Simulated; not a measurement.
# MnI, PBE with spin-orbit coupling: a self-consistent calculation at fixed positions

Program: an electronic-structure code (development build), plane waves with its own PAW datasets. The cell is a known structure type with other elements put in, at an estimated volume. It was generated, and needn't be a real material.

## Input

Lengths are in Å, energies in eV and positions fractional. Keys for the starting density, mixing and convergence are left out.

```yaml
crystal:
  lattice:
    - [0.0, 3.073137, 3.073137]
    - [3.073137, 0.0, 3.073137]
    - [3.073137, 3.073137, 0.0]
  atoms:
    - { symbol: Mn, position: [0.0, 0.0, 0.0] }
    - { symbol: I, position: [0.5, 0.5, 0.5] }
kpoints:
  mp_grid: { grid: [5, 5, 5], shift: [0.0, 0.0, 0.0] }
magnetization:
  noncollinear: true
  spin_orbit: true
scf:
  occupations: { method: fermi_dirac }
hamiltonian:
  pseudopotentials: { kind: paw_fr }
  xc: pbe
basis:
  ecutwfc: 420
```

## Result

- Free energy: -11411.5515 eV per cell, -5705.7757 eV per atom (its zero depends on the PAW datasets)
- Energy extrapolated to zero smearing: -11411.3623 eV per cell
- Valence electrons: 32
- k-points at the start of the run: 10
- Spin: spinor wavefunctions, with every site's spin moment under 0.01 μB

Electrons near each atom are the smooth valence density's integral over a sphere (radii in Å: Mn 1.40, I 1.40). The spheres may overlap, only waves up to 11 Å⁻¹ are summed, and the values aren't ionic charges.

| Atom | Electrons |
|---|---|
| Mn 1 | 13.89 |
| I 2 | 15.00 |

Long-wave Fourier components of the smooth valence density, as its integral over the cell times exp(-iG·r), in electrons:

| h k l | d, Å | Re | Im |
|---|---|---|---|
| 0 0 1 | 3.549 | -0.09 | 0.00 |
| 0 1 0 | 3.549 | -0.09 | 0.00 |
| 1 0 0 | 3.549 | -0.09 | 0.00 |
| 1 1 1 | 3.549 | -0.09 | 0.00 |
| 0 1 1 | 3.073 | 20.8 | 0.00 |
| 1 0 1 | 3.073 | 20.8 | 0.00 |
| 1 1 0 | 3.073 | 20.8 | 0.00 |
| 0 1 -1 | 2.173 | 15.4 | 0.00 |
| 1 0 -1 | 2.173 | 15.4 | 0.00 |
| 1 1 2 | 2.173 | 15.4 | 0.00 |
| 1 2 1 | 2.173 | 15.4 | 0.00 |
| 1 -1 0 | 2.173 | 15.4 | 0.00 |
| 2 1 1 | 2.173 | 15.4 | 0.00 |
| 0 1 2 | 1.853 | 1.21 | 0.00 |

A later search on this cell and these settings reached a state 1229 meV per atom lower, so the state above isn't the ground state.
